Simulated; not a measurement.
# B6Zr3Cu4, r2SCAN: a self-consistent calculation at fixed positions

Program: an electronic-structure code (development build), plane waves with its own PAW datasets. The cell is a known structure type with other elements put in, at an estimated volume. It was generated, and needn't be a real material.

## Input

Lengths are in Å, energies in eV and positions fractional. Keys for the starting density, mixing and convergence are left out.

```yaml
crystal:
  lattice:
    - [0.0, 3.343818, 0.0]
    - [3.343818, 0.0, 0.0]
    - [1.671909, 1.671909, -12.623407]
  atoms:
    - { symbol: B, position: [0.854, 0.854, 0.292] }
    - { symbol: B, position: [0.146, 0.146, 0.708] }
    - { symbol: Zr, position: [0.0, 0.0, 0.0] }
    - { symbol: B, position: [0.75, 0.25, 0.5] }
    - { symbol: B, position: [0.25, 0.75, 0.5] }
    - { symbol: B, position: [0.4594, 0.4594, 0.0812] }
    - { symbol: B, position: [0.5406, 0.5406, 0.9188] }
    - { symbol: Cu, position: [0.5902, 0.0902, 0.8196] }
    - { symbol: Cu, position: [0.0902, 0.5902, 0.8196] }
    - { symbol: Cu, position: [0.4098, 0.9098, 0.1804] }
    - { symbol: Cu, position: [0.9098, 0.4098, 0.1804] }
    - { symbol: Zr, position: [0.3256, 0.3256, 0.3488] }
    - { symbol: Zr, position: [0.6744, 0.6744, 0.6512] }
kpoints:
  mp_grid: { grid: [5, 5, 2], shift: [0.5, 0.5, 0.0] }
magnetization:
  spin_polarized: false
scf:
  occupations: { method: fermi_dirac }
  lower_state_search: "off"
hamiltonian:
  pseudopotentials: { kind: paw }
  xc: r2scan
basis:
  ecutwfc: 500
```

## Result

- Free energy: -40048.1644 eV per cell, -3080.6280 eV per atom (its zero depends on the PAW datasets)
- Energy extrapolated to zero smearing: -40048.0501 eV per cell
- Valence electrons: 130
- k-points at the start of the run: 18
- Spin: not polarised

Electrons near each atom are the smooth valence density's integral over a sphere (radii in Å: B 1.15, Zr 1.40, Cu 1.40). The spheres may overlap, only waves up to 11 Å⁻¹ are summed, and the values aren't ionic charges.

| Atom | Electrons |
|---|---|
| B 1 | 2.94 |
| B 2 | 2.94 |
| Zr 3 | 10.15 |
| B 4 | 2.49 |
| B 5 | 2.49 |
| B 6 | 3.04 |
| B 7 | 3.04 |
| Cu 8 | 19.53 |
| Cu 9 | 19.53 |
| Cu 10 | 19.53 |
| Cu 11 | 19.53 |
| Zr 12 | 10.33 |
| Zr 13 | 10.33 |

Long-wave Fourier components of the smooth valence density, as its integral over the cell times exp(-iG·r), in electrons:

| h k l | d, Å | Re | Im |
|---|---|---|---|
| 0 0 1 | 12.623 | 27.5 | 0.00 |
| 0 0 2 | 6.312 | -38.7 | 0.00 |
| 0 0 3 | 4.208 | -40.6 | 0.00 |
| 0 1 0 | 3.315 | -0.64 | 0.00 |
| 0 1 1 | 3.315 | -0.64 | 0.00 |
| 1 0 0 | 3.315 | -0.64 | 0.00 |
| 1 0 1 | 3.315 | -0.64 | 0.00 |
| 0 0 4 | 3.156 | -11.4 | 0.00 |
| 0 1 2 | 3.107 | 13.5 | 0.00 |
| 0 1 -1 | 3.107 | 13.5 | 0.00 |
| 1 0 2 | 3.107 | 13.5 | 0.00 |
| 1 0 -1 | 3.107 | 13.5 | 0.00 |
| 0 1 3 | 2.788 | -3.05 | 0.00 |
| 0 1 -2 | 2.788 | -3.05 | 0.00 |

This state isn't known to be the ground state.
